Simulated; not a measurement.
# Cs4Si2P4, a composed functional: a self-consistent calculation at fixed positions

Program: an electronic-structure code (development build), plane waves with its own PAW datasets. The cell is a known structure type with other elements put in, at an estimated volume, with no exact symmetry. It was generated, and needn't be a real material.

## Input

Lengths are in Å, energies in eV and positions fractional. Keys for the starting density, mixing and convergence are left out.

```yaml
crystal:
  lattice:
    - [0.00111895, 0.00197664, 6.42946108]
    - [7.26425344, -3.83763276, 3.21481611]
    - [7.30912383, 3.92469821, -3.21226429]
  atoms:
    - { symbol: Cs, position: [0.34046, 0.008838, 0.687979] }
    - { symbol: Cs, position: [0.657084, 0.989559, 0.307961] }
    - { symbol: Cs, position: [0.170689, 0.683868, 0.016899] }
    - { symbol: Cs, position: [0.828304, 0.308323, 0.983077] }
    - { symbol: Si, position: [0.247608, 0.496148, 0.504507] }
    - { symbol: Si, position: [0.768669, 0.497838, 0.507871] }
    - { symbol: P, position: [0.339401, 0.745445, 0.432995] }
    - { symbol: P, position: [0.664052, 0.257729, 0.565762] }
    - { symbol: P, position: [0.147192, 0.437712, 0.736915] }
    - { symbol: P, position: [0.847424, 0.553967, 0.262406] }
kpoints:
  mp_grid: { grid: [4, 3, 3], shift: [0.0, 0.5, 0.5] }
magnetization:
  spin_polarized: false
scf:
  occupations: { method: cold, width: 0.0389 }
  lower_state_search: "off"
hamiltonian:
  pseudopotentials: { kind: paw }
  xc: { exchange: { pbe: 0.72, rpbe: 0.28 }, correlation: lyp }
basis:
  ecutwfc: 420
```

## Result

- Free energy: -26985.6685 eV per cell, -2698.5668 eV per atom (its zero depends on the PAW datasets)
- Energy extrapolated to zero smearing: -26985.6685 eV per cell
- Valence electrons: 64
- k-points at the start of the run: 19
- Spin: not polarised

Electrons near each atom are the smooth valence density's integral over a sphere (radii in Å: Cs 1.40, Si 1.40, P 1.39). The spheres may overlap, only waves up to 11 Å⁻¹ are summed, and the values aren't ionic charges.

| Atom | Electrons |
|---|---|
| Cs 1 | 6.68 |
| Cs 2 | 6.68 |
| Cs 3 | 6.68 |
| Cs 4 | 6.68 |
| Si 5 | 3.36 |
| Si 6 | 3.46 |
| P 7 | 4.42 |
| P 8 | 4.45 |
| P 9 | 4.59 |
| P 10 | 4.49 |

Long-wave Fourier components of the smooth valence density, as its integral over the cell times exp(-iG·r), in electrons:

| h k l | d, Å | Re | Im |
|---|---|---|---|
| 0 1 1 | 7.286 | 5.56 | -0.20 |
| 0 0 1 | 6.886 | -6.01 | 0.13 |
| 0 1 0 | 6.819 | -5.86 | -0.37 |
| 1 1 0 | 5.883 | 0.41 | -0.31 |
| 1 0 -1 | 5.882 | -0.70 | -0.12 |
| 1 0 0 | 4.953 | 0.00 | 0.06 |
| 1 1 -1 | 4.950 | 0.58 | 0.46 |
| 0 1 2 | 4.140 | -12.2 | 0.13 |
| 1 1 1 | 4.112 | 7.29 | 0.38 |
| 1 0 -2 | 4.109 | 6.83 | -0.08 |
| 0 2 1 | 4.096 | -12.5 | -0.73 |
| 1 -1 -1 | 4.082 | -5.73 | 0.18 |
| 1 2 0 | 4.081 | -6.08 | -0.28 |
| 0 1 -1 | 3.882 | -8.28 | 0.12 |

This state isn't known to be the ground state.
